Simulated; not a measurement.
# ClIr3Ni2Cd2C4, a composed functional: a self-consistent calculation at fixed positions

Program: an electronic-structure code (development build), plane waves with its own PAW datasets. The cell is a stack of two films. It was generated, and needn't be a real material.

## Input

Lengths are in Å, energies in eV and positions fractional. Keys for the starting density, mixing and convergence are left out.

```yaml
crystal:
  lattice:
    - [3.911827, 0.006748, -0.062799]
    - [0.523895, -3.803789, -0.055075]
    - [-0.188437, 0.142519, 11.6765]
  atoms:
    - { symbol: Cl, position: [0.542237, 0.106957, 0.095995] }
    - { symbol: Ir, position: [0.530268, 0.613224, 0.295331] }
    - { symbol: Ir, position: [0.031574, 0.607283, 0.102238] }
    - { symbol: Ir, position: [0.044932, 0.102072, 0.294057] }
    - { symbol: Ni, position: [0.880846, 0.714427, 0.629003] }
    - { symbol: Ni, position: [0.885921, 0.719389, 0.896043] }
    - { symbol: Cd, position: [0.268158, 0.11044, 0.492581] }
    - { symbol: Cd, position: [0.270916, 0.105974, 0.75676] }
    - { symbol: C, position: [0.728068, 0.261089, 0.630185] }
    - { symbol: C, position: [0.72531, 0.250283, 0.892349] }
    - { symbol: C, position: [0.424968, 0.561221, 0.629091] }
    - { symbol: C, position: [0.432385, 0.54685, 0.89424] }
kpoints:
  mp_grid: { grid: [5, 5, 2], shift: [0.0, 0.5, 0.5] }
magnetization:
  spin_polarized: false
scf:
  occupations: { method: fermi_dirac }
  lower_state_search: "off"
hamiltonian:
  pseudopotentials: { kind: paw }
  xc: { exchange: pbe, correlation: lyp }
basis:
  ecutwfc: 420
```

## Result

- Free energy: -66017.8320 eV per cell, -5501.4860 eV per atom (its zero depends on the PAW datasets)
- Energy extrapolated to zero smearing: -66017.6546 eV per cell
- Valence electrons: 150
- k-points at the start of the run: 25
- Spin: not polarised

Electrons near each atom are the smooth valence density's integral over a sphere (radii in Å: Cl 1.28, Ir 1.40, Ni 1.38, Cd 1.40, C 1.06). The spheres may overlap, only waves up to 11 Å⁻¹ are summed, and the values aren't ionic charges.

| Atom | Electrons |
|---|---|
| Cl 1 | 6.23 |
| Ir 2 | 15.78 |
| Ir 3 | 15.68 |
| Ir 4 | 15.92 |
| Ni 5 | 18.14 |
| Ni 6 | 18.09 |
| Cd 7 | 18.87 |
| Cd 8 | 18.78 |
| C 9 | 3.89 |
| C 10 | 3.84 |
| C 11 | 3.87 |
| C 12 | 3.83 |

Long-wave Fourier components of the smooth valence density, as its integral over the cell times exp(-iG·r), in electrons:

| h k l | d, Å | Re | Im |
|---|---|---|---|
| 0 0 1 | 11.669 | -6.41 | 7.30 |
| 0 0 2 | 5.835 | -13.8 | -1.32 |
| 0 0 3 | 3.890 | 3.27 | 15.4 |
| 1 0 0 | 3.875 | 19.8 | -9.76 |
| 0 1 0 | 3.804 | 6.88 | 11.6 |
| 1 0 -1 | 3.709 | 11.4 | 10.2 |
| 1 0 1 | 3.647 | 5.66 | 19.2 |
| 0 1 -1 | 3.643 | -11.3 | 7.23 |
| 0 1 1 | 3.591 | -20.1 | 20.3 |
| 1 0 -2 | 3.271 | 1.22 | 9.97 |
| 0 1 -2 | 3.223 | -8.87 | -5.09 |
| 1 0 2 | 3.186 | 6.22 | -4.47 |
| 0 1 2 | 3.151 | 2.97 | 10.8 |
| 0 0 4 | 2.917 | -9.91 | -13.8 |

This state isn't known to be the ground state.
